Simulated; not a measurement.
# Mo2F11Ba2Cs, a composed functional: a self-consistent calculation at fixed positions

Program: an electronic-structure code (development build), plane waves with its own PAW datasets. The cell is a known structure type with other elements put in, at an estimated volume. It was generated, and needn't be a real material.

## Input

Lengths are in Å, energies in eV and positions fractional. Keys for the starting density, mixing and convergence are left out.

```yaml
crystal:
  lattice:
    - [0.0, 6.054516, 0.0]
    - [6.054516, 0.0, 0.0]
    - [3.027258, 3.027258, -7.548124]
  atoms:
    - { symbol: Mo, position: [0.6258, 0.6258, 0.7484] }
    - { symbol: Mo, position: [0.3742, 0.3742, 0.2516] }
    - { symbol: F, position: [0.5865, 0.5865, 0.269] }
    - { symbol: F, position: [0.5865, 0.1445, 0.269] }
    - { symbol: F, position: [0.1445, 0.1445, 0.269] }
    - { symbol: F, position: [0.1445, 0.5865, 0.269] }
    - { symbol: F, position: [0.4135, 0.8555, 0.731] }
    - { symbol: F, position: [0.4135, 0.4135, 0.731] }
    - { symbol: F, position: [0.8555, 0.4135, 0.731] }
    - { symbol: F, position: [0.8555, 0.8555, 0.731] }
    - { symbol: F, position: [0.2485, 0.2485, 0.503] }
    - { symbol: F, position: [0.7515, 0.7515, 0.497] }
    - { symbol: F, position: [0.5, 0.5, 0.0] }
    - { symbol: Ba, position: [0.75, 0.25, 0.5] }
    - { symbol: Ba, position: [0.25, 0.75, 0.5] }
    - { symbol: Cs, position: [0.0, 0.0, 0.0] }
kpoints:
  mp_grid: { grid: [3, 3, 3], shift: [0.0, 0.0, 0.0] }
magnetization:
  spin_polarized: false
scf:
  occupations: { method: gaussian, width: 0.0987 }
  lower_state_search: "off"
hamiltonian:
  pseudopotentials: { kind: paw }
  xc:
    exchange: { pbe: { weight: 1.0, kappa: 1.137, mu: 0.1042 } }
    correlation: pbe
basis:
  ecutwfc: 420
```

## Result

- Free energy: -35756.6063 eV per cell, -2234.7879 eV per atom (its zero depends on the PAW datasets)
- Energy extrapolated to zero smearing: -35756.5651 eV per cell
- Valence electrons: 134
- k-points at the start of the run: 6
- Spin: not polarised

Electrons near each atom are the smooth valence density's integral over a sphere (radii in Å: Mo 1.40, F 0.96, Ba 1.40, Cs 1.40). The spheres may overlap, only waves up to 11 Å⁻¹ are summed, and the values aren't ionic charges.

| Atom | Electrons |
|---|---|
| Mo 1 | 14.16 |
| Mo 2 | 14.16 |
| F 3 | 6.77 |
| F 4 | 6.77 |
| F 5 | 6.77 |
| F 6 | 6.77 |
| F 7 | 6.77 |
| F 8 | 6.77 |
| F 9 | 6.77 |
| F 10 | 6.77 |
| F 11 | 6.76 |
| F 12 | 6.76 |
| F 13 | 6.83 |
| Ba 14 | 7.34 |
| Ba 15 | 7.34 |
| Cs 16 | 6.70 |

Long-wave Fourier components of the smooth valence density, as its integral over the cell times exp(-iG·r), in electrons:

| h k l | d, Å | Re | Im |
|---|---|---|---|
| 0 0 1 | 7.548 | -22.4 | 0.00 |
| 0 1 0 | 5.619 | -22.5 | 0.00 |
| 0 1 1 | 5.619 | -22.5 | 0.00 |
| 1 0 0 | 5.619 | -22.5 | 0.00 |
| 1 0 1 | 5.619 | -22.5 | 0.00 |
| 1 1 1 | 4.281 | 34.6 | 0.00 |
| 1 -1 0 | 4.281 | 34.6 | 0.00 |
| 0 1 2 | 3.870 | 19.0 | 0.00 |
| 0 1 -1 | 3.870 | 19.0 | 0.00 |
| 1 0 2 | 3.870 | 19.0 | 0.00 |
| 1 0 -1 | 3.870 | 19.0 | 0.00 |
| 0 0 2 | 3.774 | -33.6 | 0.00 |
| 1 1 0 | 3.724 | 7.45 | 0.00 |
| 1 1 2 | 3.724 | 7.45 | 0.00 |

This state isn't known to be the ground state.
